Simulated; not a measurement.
# C2H3, r2SCAN: a self-consistent calculation at fixed positions

Program: an electronic-structure code (development build), plane waves with its own PAW datasets. The system is an isolated atom, molecule or cluster in a periodic box.

## Input

Lengths are in Å, energies in eV and positions fractional. Keys for the starting density, mixing and convergence are left out.

```yaml
crystal:
  lattice:
    - [12.380675, 0.0, 0.0]
    - [0.0, 9.733914, 0.0]
    - [0.0, 0.0, 10.388351]
  atoms:
    - { symbol: C, position: [0.54378045, 0.542760955, 0.578498834], spin: 1.0 }
    - { symbol: C, position: [0.454622872, 0.494253714, 0.522316178], spin: 0.0 }
    - { symbol: H, position: [0.62058875, 0.535011331, 0.530146368], spin: 0.0 }
    - { symbol: H, position: [0.37941125, 0.504637097, 0.569262097], spin: 0.0 }
    - { symbol: H, position: [0.456498888, 0.457239045, 0.421501166], spin: 0.0 }
kpoints:
  mp_grid: { grid: [1, 1, 1], shift: [0.0, 0.0, 0.0] }
magnetization:
  spin_polarized: true
scf:
  occupations: { method: fermi_dirac, width: 0.0514 }
hamiltonian:
  pseudopotentials: { kind: paw }
  xc: r2scan
basis:
  ecutwfc: 500
```

## Result

- Free energy: -548.2899 eV per cell, -109.6580 eV per atom (its zero depends on the PAW datasets)
- Energy extrapolated to zero smearing: -548.2899 eV per cell
- Valence electrons: 11
- k-points at the start of the run: 1
- Spin: collinear
- Total spin moment of the cell: about 1.0 μB

Electrons near each atom are the smooth valence density's integral over a sphere (radii in Å: C 1.06, H 0.66). The spheres may overlap, only waves up to 11 Å⁻¹ are summed, and the values aren't ionic charges. The spin moments are the program's own, from other spheres that don't overlap.

| Atom | Electrons | Spin moment, μB |
|---|---|---|
| C 1 | 4.15 | 0.20 |
| C 2 | 4.58 | -0.02 |
| H 3 | 0.87 | 0.02 |
| H 4 | 0.91 | 0.01 |
| H 5 | 0.84 | 0.03 |

Long-wave Fourier components of the smooth valence density, as its integral over the cell times exp(-iG·r), in electrons:

| h k l | d, Å | Re | Im |
|---|---|---|---|
| 1 0 0 | 12.381 | -9.83 | -0.29 |
| 0 0 1 | 10.388 | -9.79 | 2.54 |
| 0 1 0 | 9.734 | -10.2 | 0.88 |
| 1 0 1 | 7.958 | 8.43 | -1.91 |
| 1 0 -1 | 7.958 | 9.07 | 2.57 |
| 1 1 0 | 7.652 | 8.64 | -0.44 |
| 1 -1 0 | 7.652 | 9.59 | 1.09 |
| 0 1 1 | 7.103 | 8.53 | -3.08 |
| 0 1 -1 | 7.103 | 9.67 | 1.60 |
| 2 0 0 | 6.190 | 6.93 | 0.52 |
| 1 1 1 | 6.161 | -6.91 | 2.22 |
| 1 1 -1 | 6.161 | -8.52 | -1.65 |
| 1 -1 1 | 6.161 | -8.78 | 1.18 |
| 1 -1 -1 | 6.161 | -8.31 | -3.17 |

This state isn't known to be the ground state.
